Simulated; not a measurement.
# Zn2Pd2Yb, PBE with spin-orbit coupling: a self-consistent calculation at fixed positions

Program: an electronic-structure code (development build), plane waves with its own PAW datasets. The cell is a known structure type with other elements put in, then strained and with its atoms displaced. It was generated, and needn't be a real material.

## Input

Lengths are in Å, energies in eV and positions fractional. Keys for the starting density, mixing and convergence are left out.

```yaml
crystal:
  lattice:
    - [1.934201, 3.35016, 1.1e-05]
    - [-1.934214, 3.350168, -7.0e-06]
    - [3.0e-05, 4.0e-06, 6.465631]
  atoms:
    - { symbol: Zn, position: [0.308318, 0.361507, 0.61331] }
    - { symbol: Zn, position: [0.684687, 0.659277, 0.364755] }
    - { symbol: Pd, position: [0.341044, 0.315955, 0.25401] }
    - { symbol: Pd, position: [0.701672, 0.634476, 0.743247] }
    - { symbol: Yb, position: [0.990248, 0.004306, 0.993524] }
kpoints:
  mp_grid: { grid: [5, 5, 3], shift: [0.0, 0.0, 0.5] }
magnetization:
  noncollinear: true
  spin_orbit: true
scf:
  occupations: { method: fermi_dirac, width: 0.0496 }
hamiltonian:
  pseudopotentials: { kind: paw_fr }
  xc: pbe
basis:
  ecutwfc: 420
```

## Result

- Free energy: -34399.3739 eV per cell, -6879.8748 eV per atom (its zero depends on the PAW datasets)
- Energy extrapolated to zero smearing: -34399.3503 eV per cell
- Valence electrons: 84
- k-points at the start of the run: 38
- Spin: spinor wavefunctions, with every site's spin moment under 0.01 μB

Electrons near each atom are the smooth valence density's integral over a sphere (radii in Å: Zn 1.40, Pd 1.40, Yb 1.40). The spheres may overlap, only waves up to 11 Å⁻¹ are summed, and the values aren't ionic charges.

| Atom | Electrons |
|---|---|
| Zn 1 | 11.90 |
| Zn 2 | 11.85 |
| Pd 3 | 17.70 |
| Pd 4 | 17.72 |
| Yb 5 | 22.19 |

Long-wave Fourier components of the smooth valence density, as its integral over the cell times exp(-iG·r), in electrons:

| h k l | d, Å | Re | Im |
|---|---|---|---|
| 0 0 1 | 6.466 | 5.05 | -0.20 |
| 1 1 0 | 3.350 | -5.32 | 0.71 |
| 0 1 0 | 3.350 | -6.62 | -1.91 |
| 1 0 0 | 3.350 | 0.08 | 2.36 |
| 0 0 2 | 3.233 | -7.41 | 1.00 |
| 0 1 -1 | 2.975 | 33.5 | 2.17 |
| 1 1 1 | 2.975 | 32.3 | 1.72 |
| 1 1 -1 | 2.975 | 13.3 | -2.18 |
| 1 0 1 | 2.975 | 11.1 | 5.68 |
| 0 1 1 | 2.975 | 14.1 | -2.86 |
| 1 0 -1 | 2.974 | 31.0 | -2.41 |
| 0 1 -2 | 2.326 | 33.5 | -2.59 |
| 1 0 2 | 2.326 | 9.18 | -1.20 |
| 1 1 2 | 2.326 | 34.3 | 3.06 |

This state isn't known to be the ground state.
